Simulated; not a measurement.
# Sr4N8Si4, a composed functional: a self-consistent calculation at fixed positions

Program: an electronic-structure code (development build), plane waves with its own PAW datasets. The cell is strained, with displaced atoms. It was generated, and needn't be a real material.

## Input

Lengths are in Å, energies in eV and positions fractional. Keys for the starting density, mixing and convergence are left out.

```yaml
crystal:
  lattice:
    - [5.950699, 0.058365, 0.011552]
    - [0.071438, 7.513275, -0.169188]
    - [-2.175383, -0.138065, 4.934207]
  atoms:
    - { symbol: Sr, position: [0.363433, 0.566157, 0.159723] }
    - { symbol: Sr, position: [0.67733, 0.054698, 0.297721] }
    - { symbol: Sr, position: [0.686524, 0.450559, 0.807762] }
    - { symbol: Sr, position: [0.350576, 0.901014, 0.682879] }
    - { symbol: "N", position: [0.181524, 0.586576, 0.561433] }
    - { symbol: "N", position: [0.798051, 0.095051, 0.91777] }
    - { symbol: "N", position: [0.796824, 0.406949, 0.374294] }
    - { symbol: "N", position: [0.223698, 0.913312, 0.127266] }
    - { symbol: Si, position: [0.101948, 0.151761, 0.057321] }
    - { symbol: Si, position: [0.875401, 0.634208, 0.441702] }
    - { symbol: Si, position: [0.911632, 0.870774, 0.933353] }
    - { symbol: Si, position: [0.139059, 0.337614, 0.578909] }
    - { symbol: "N", position: [0.178753, 0.220817, 0.366979] }
    - { symbol: "N", position: [0.787872, 0.722532, 0.092494] }
    - { symbol: "N", position: [0.788855, 0.782778, 0.630087] }
    - { symbol: "N", position: [0.233892, 0.284464, 0.868066] }
kpoints:
  mp_grid: { grid: [4, 3, 4], shift: [0.0, 0.0, 0.5] }
magnetization:
  spin_polarized: false
scf:
  occupations: { method: fermi_dirac }
  lower_state_search: "off"
hamiltonian:
  pseudopotentials: { kind: paw }
  xc: { exchange: r2scan, correlation: pbesol }
basis:
  ecutwfc: 500
```

## Result

- Free energy: -19918.8770 eV per cell, -1244.9298 eV per atom (its zero depends on the PAW datasets)
- Energy extrapolated to zero smearing: -19918.8770 eV per cell
- Valence electrons: 96
- k-points at the start of the run: 24
- Spin: not polarised

Electrons near each atom are the smooth valence density's integral over a sphere (radii in Å: Sr 1.40, N 1.02, Si 1.40). The spheres may overlap, only waves up to 11 Å⁻¹ are summed, and the values aren't ionic charges.

| Atom | Electrons |
|---|---|
| Sr 1 | 8.10 |
| Sr 2 | 8.09 |
| Sr 3 | 8.12 |
| Sr 4 | 8.06 |
| N 5 | 5.14 |
| N 6 | 5.20 |
| N 7 | 5.07 |
| N 8 | 5.08 |
| Si 9 | 5.71 |
| Si 10 | 5.70 |
| Si 11 | 6.03 |
| Si 12 | 6.67 |
| N 13 | 5.50 |
| N 14 | 5.09 |
| N 15 | 5.34 |
| N 16 | 5.32 |

Long-wave Fourier components of the smooth valence density, as the integral over the cell of the density times exp(-iG·r), in electrons:

| h k l | d, Å | Re | Im |
|---|---|---|---|
| 0 1 0 | 7.506 | -0.79 | 1.97 |
| 1 0 0 | 5.450 | 2.22 | 1.92 |
| 0 0 1 | 4.934 | 1.80 | -1.09 |
| 1 0 -1 | 4.720 | -1.93 | 1.89 |
| 1 -1 0 | 4.412 | 3.02 | 2.66 |
| 1 1 0 | 4.408 | -2.41 | -2.77 |
| 0 1 -1 | 4.214 | 6.41 | 1.10 |
| 1 1 -1 | 4.076 | 5.10 | 3.00 |
| 0 1 1 | 4.039 | 2.59 | -2.01 |
| 1 -1 -1 | 3.920 | 4.46 | -0.53 |
| 0 2 0 | 3.753 | 5.00 | 1.31 |
| 1 -2 0 | 3.092 | -10.4 | 4.42 |
| 1 0 1 | 3.092 | -2.11 | 1.00 |
| 1 2 0 | 3.090 | -6.77 | 1.59 |

This state isn't known to be the ground state.
